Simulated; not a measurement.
# ZnP2Na4, PBE: a self-consistent calculation at fixed positions

Program: an electronic-structure code (development build), plane waves with its own PAW datasets. The cell is a known structure type with other elements put in, at an estimated volume. It was generated, and needn't be a real material.

## Input

Lengths are in Å, energies in eV and positions fractional. Keys for the starting density, mixing and convergence are left out.

```yaml
crystal:
  lattice:
    - [4.944726, 0.0, 0.0]
    - [-2.472363, 4.28226, 0.0]
    - [0.0, -2.854837, 7.595471]
  atoms:
    - { symbol: Zn, position: [0.0, 0.0, 0.0] }
    - { symbol: P, position: [0.0845, 0.169, 0.2535] }
    - { symbol: P, position: [0.9155, 0.831, 0.7465] }
    - { symbol: Na, position: [0.3894, 0.7788, 0.1682] }
    - { symbol: Na, position: [0.6106, 0.2212, 0.8318] }
    - { symbol: Na, position: [0.2086, 0.4172, 0.6258] }
    - { symbol: Na, position: [0.7914, 0.5828, 0.3742] }
kpoints:
  mp_grid: { grid: [4, 5, 3], shift: [0.0, 0.0, 0.0] }
magnetization:
  spin_polarized: false
scf:
  occupations: { method: fermi_dirac }
  lower_state_search: "off"
hamiltonian:
  pseudopotentials: { kind: paw }
  xc: pbe
basis:
  ecutwfc: 420
```

## Result

- Free energy: -10777.4698 eV per cell, -1539.6385 eV per atom (its zero depends on the PAW datasets)
- Energy extrapolated to zero smearing: -10777.4695 eV per cell
- Valence electrons: 58
- k-points at the start of the run: 31
- Spin: not polarised

Electrons near each atom are the smooth valence density's integral over a sphere (radii in Å: Zn 1.40, P 1.39, Na 1.40). The spheres may overlap, only waves up to 11 Å⁻¹ are summed, and the values aren't ionic charges.

| Atom | Electrons |
|---|---|
| Zn 1 | 12.26 |
| P 2 | 4.87 |
| P 3 | 4.87 |
| Na 4 | 8.31 |
| Na 5 | 8.31 |
| Na 6 | 8.28 |
| Na 7 | 8.28 |

Long-wave Fourier components of the smooth valence density, as the integral over the cell of the density times exp(-iG·r), in electrons:

| h k l | d, Å | Re | Im |
|---|---|---|---|
| 0 0 1 | 7.596 | 7.42 | 0.00 |
| 0 1 -1 | 4.209 | 7.73 | 0.00 |
| 1 0 0 | 4.209 | 7.73 | 0.00 |
| 1 -1 0 | 4.209 | 7.73 | 0.00 |
| 0 1 0 | 4.008 | 2.45 | 0.00 |
| 1 0 -1 | 4.008 | 2.45 | 0.00 |
| 1 -1 1 | 4.008 | 2.45 | 0.00 |
| 0 0 2 | 3.798 | -4.06 | 0.00 |
| 0 1 -2 | 3.423 | 0.46 | 0.00 |
| 1 0 1 | 3.423 | 0.46 | 0.00 |
| 1 -1 -1 | 3.423 | 0.46 | 0.00 |
| 0 1 1 | 3.121 | 30.9 | 0.00 |
| 1 0 -2 | 3.121 | 30.9 | 0.00 |
| 1 -1 2 | 3.121 | 30.9 | 0.00 |

This state isn't known to be the ground state.
